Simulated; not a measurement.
# La, r2SCAN: a self-consistent calculation at fixed positions

Program: an electronic-structure code (development build), plane waves with its own PAW datasets. The cell is a known structure type with other elements put in, then strained and with its atoms displaced. It was generated, and needn't be a real material.

## Input

Lengths are in Å, energies in eV and positions fractional. Keys for the starting density, mixing and convergence are left out.

```yaml
crystal:
  lattice:
    - [-4.6e-05, 3.876559, 0.001487]
    - [3.878938, -4.6e-05, 0.001448]
    - [1.938231, 1.937009, -3.25666]
  atoms:
    - { symbol: La, position: [0.982078, 0.075571, 0.948128] }
kpoints:
  mp_grid: { grid: [5, 5, 6], shift: [0.0, 0.5, 0.0] }
magnetization:
  spin_polarized: false
scf:
  occupations: { method: gaussian, width: 0.0275 }
  lower_state_search: "off"
hamiltonian:
  pseudopotentials: { kind: paw }
  xc: r2scan
basis:
  ecutwfc: 500
```

## Result

- Free energy: -6264.4210 eV per cell, -6264.4210 eV per atom (its zero depends on the PAW datasets)
- Energy extrapolated to zero smearing: -6264.4205 eV per cell
- Valence electrons: 11
- k-points at the start of the run: 76
- Spin: not polarised

Electrons near each atom are the smooth valence density's integral over a sphere (radii in Å: La 1.40). The spheres may overlap, only waves up to 11 Å⁻¹ are summed, and the values aren't ionic charges.

| Atom | Electrons |
|---|---|
| La 1 | 8.10 |

Long-wave Fourier components of the smooth valence density, as its integral over the cell times exp(-iG·r), in electrons:

| h k l | d, Å | Re | Im |
|---|---|---|---|
| 0 1 0 | 3.334 | 4.07 | -2.09 |
| 1 0 0 | 3.333 | 4.54 | 0.51 |
| 0 1 1 | 3.332 | 4.52 | -0.68 |
| 1 0 1 | 3.330 | 4.13 | 1.93 |
| 0 0 1 | 3.258 | 4.19 | 1.42 |
| 1 -1 0 | 2.742 | 2.82 | 1.88 |
| 1 1 1 | 2.742 | 3.37 | -0.12 |
| 1 1 0 | 2.099 | 1.66 | -0.63 |
| 1 -1 -1 | 2.098 | 1.71 | 0.46 |
| 1 -1 1 | 2.098 | 1.08 | 1.40 |
| 1 1 2 | 2.097 | 1.69 | 0.51 |
| 0 2 1 | 1.940 | 1.00 | -0.72 |
| 2 0 1 | 1.938 | 1.05 | 0.64 |
| 0 1 -1 | 1.896 | 0.79 | -0.82 |

This state isn't known to be the ground state.
